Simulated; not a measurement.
# P4Sr, BLYP: a self-consistent calculation at fixed positions

Program: an electronic-structure code (development build), plane waves with its own PAW datasets. The cell is a known structure type with other elements put in, then strained and with its atoms displaced. It was generated, and needn't be a real material.

## Input

Lengths are in Å, energies in eV and positions fractional. Keys for the starting density, mixing and convergence are left out.

```yaml
crystal:
  lattice:
    - [-0.030903, 4.626934, 0.001364]
    - [4.721803, -0.030903, -0.028719]
    - [2.381276, 2.296315, -5.838281]
  atoms:
    - { symbol: P, position: [0.763296, 0.238508, 0.498602] }
    - { symbol: P, position: [0.255585, 0.762355, 0.49894] }
    - { symbol: P, position: [0.396683, 0.415849, 0.201165] }
    - { symbol: P, position: [0.609698, 0.60651, 0.793504] }
    - { symbol: Sr, position: [0.006382, 0.00471, 0.993403] }
kpoints:
  mp_grid: { grid: [4, 4, 3], shift: [0.0, 0.0, 0.5] }
magnetization:
  spin_polarized: false
scf:
  occupations: { method: fermi_dirac }
  lower_state_search: "off"
hamiltonian:
  pseudopotentials: { kind: paw }
  xc: blyp
basis:
  ecutwfc: 420
```

## Result

- Free energy: -6594.3080 eV per cell, -1318.8616 eV per atom (its zero depends on the PAW datasets)
- Energy extrapolated to zero smearing: -6594.2376 eV per cell
- Valence electrons: 30
- k-points at the start of the run: 26
- Spin: not polarised

Electrons near each atom are the smooth valence density's integral over a sphere (radii in Å: P 1.39, Sr 1.40). The spheres may overlap, only waves up to 11 Å⁻¹ are summed, and the values aren't ionic charges.

| Atom | Electrons |
|---|---|
| P 1 | 3.98 |
| P 2 | 3.97 |
| P 3 | 4.21 |
| P 4 | 4.22 |
| Sr 5 | 7.93 |

Long-wave Fourier components of the smooth valence density, as its integral over the cell times exp(-iG·r), in electrons:

| h k l | d, Å | Re | Im |
|---|---|---|---|
| 0 0 1 | 5.824 | 2.20 | 0.29 |
| 0 1 1 | 4.394 | 1.17 | 0.34 |
| 0 1 0 | 4.357 | 1.80 | 0.16 |
| 1 0 0 | 4.301 | 1.72 | -0.17 |
| 1 0 1 | 4.299 | 1.24 | 0.04 |
| 1 -1 0 | 3.326 | 5.15 | 0.41 |
| 1 1 1 | 3.283 | 5.05 | -0.22 |
| 0 1 2 | 3.017 | 6.17 | 0.23 |
| 0 1 -1 | 2.981 | 5.26 | -0.37 |
| 1 0 -1 | 2.975 | 5.65 | -0.44 |
| 1 0 2 | 2.974 | 5.62 | 0.18 |
| 0 0 2 | 2.912 | 4.82 | 0.32 |
| 1 -1 -1 | 2.900 | 8.29 | -0.41 |
| 1 -1 1 | 2.877 | 8.63 | 0.06 |

This state isn't known to be the ground state.
